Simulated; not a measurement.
# AgSbLi2, PBE: a self-consistent calculation at fixed positions

Program: an electronic-structure code (development build), plane waves with its own PAW datasets. The cell matches entry 1509445 of the Crystallography Open Database, at 1.003 times its volume per atom.

## Input

Lengths are in Å, energies in eV and positions fractional. Keys for the starting density, mixing and convergence are left out.

```yaml
crystal:
  lattice:
    - [0.0, 3.294371, 3.294371]
    - [3.294371, 0.0, 3.294371]
    - [3.294371, 3.294371, 0.0]
  atoms:
    - { symbol: Ag, position: [0.75, 0.75, 0.75], spin: 0.25 }
    - { symbol: Sb, position: [0.0, 0.0, 0.0], spin: 0.25 }
    - { symbol: Li, position: [0.25, 0.25, 0.25], spin: 0.25 }
    - { symbol: Li, position: [0.5, 0.5, 0.5], spin: 0.25 }
kpoints:
  mp_grid: { grid: [5, 5, 5], shift: [0.0, 0.0, 0.0] }
magnetization:
  spin_polarized: true
scf:
  occupations: { method: fermi_dirac, width: 0.0211 }
hamiltonian:
  pseudopotentials: { kind: paw }
  xc: pbe
basis:
  ecutwfc: 420
total_charge: -1.0
```

## Result

- Free energy: -14475.3874 eV per cell, -3618.8469 eV per atom (its zero depends on the PAW datasets)
- Energy extrapolated to zero smearing: -14475.3852 eV per cell
- Valence electrons: 41
- k-points at the start of the run: 10
- Spin: collinear, with every site's spin moment under 0.01 μB

Electrons near each atom are the smooth valence density's integral over a sphere (radii in Å: Ag 1.40, Sb 1.40, Li 1.40). The spheres may overlap, only waves up to 11 Å⁻¹ are summed, and the values aren't ionic charges.

| Atom | Electrons |
|---|---|
| Ag 1 | 18.26 |
| Sb 2 | 13.35 |
| Li 3 | 2.86 |
| Li 4 | 2.80 |

Long-wave Fourier components of the smooth valence density, as its integral over the cell times exp(-iG·r), in electrons:

| h k l | d, Å | Re | Im |
|---|---|---|---|
| 1 1 1 | 3.804 | 8.47 | -12.5 |
| 0 0 1 | 3.804 | 8.47 | 12.5 |
| 0 1 0 | 3.804 | 8.47 | 12.5 |
| 1 0 0 | 3.804 | 8.47 | 12.5 |
| 0 1 1 | 3.294 | -3.87 | 0.00 |
| 1 0 1 | 3.294 | -3.87 | 0.00 |
| 1 1 0 | 3.294 | -3.87 | 0.00 |
| 1 2 1 | 2.329 | 20.2 | 0.00 |
| 2 1 1 | 2.329 | 20.2 | 0.00 |
| 0 1 -1 | 2.329 | 20.2 | 0.00 |
| 1 0 -1 | 2.329 | 20.2 | 0.00 |
| 1 1 2 | 2.329 | 20.2 | 0.00 |
| 1 -1 0 | 2.329 | 20.2 | 0.00 |
| 0 1 2 | 1.987 | 4.30 | -6.79 |

This state isn't known to be the ground state.
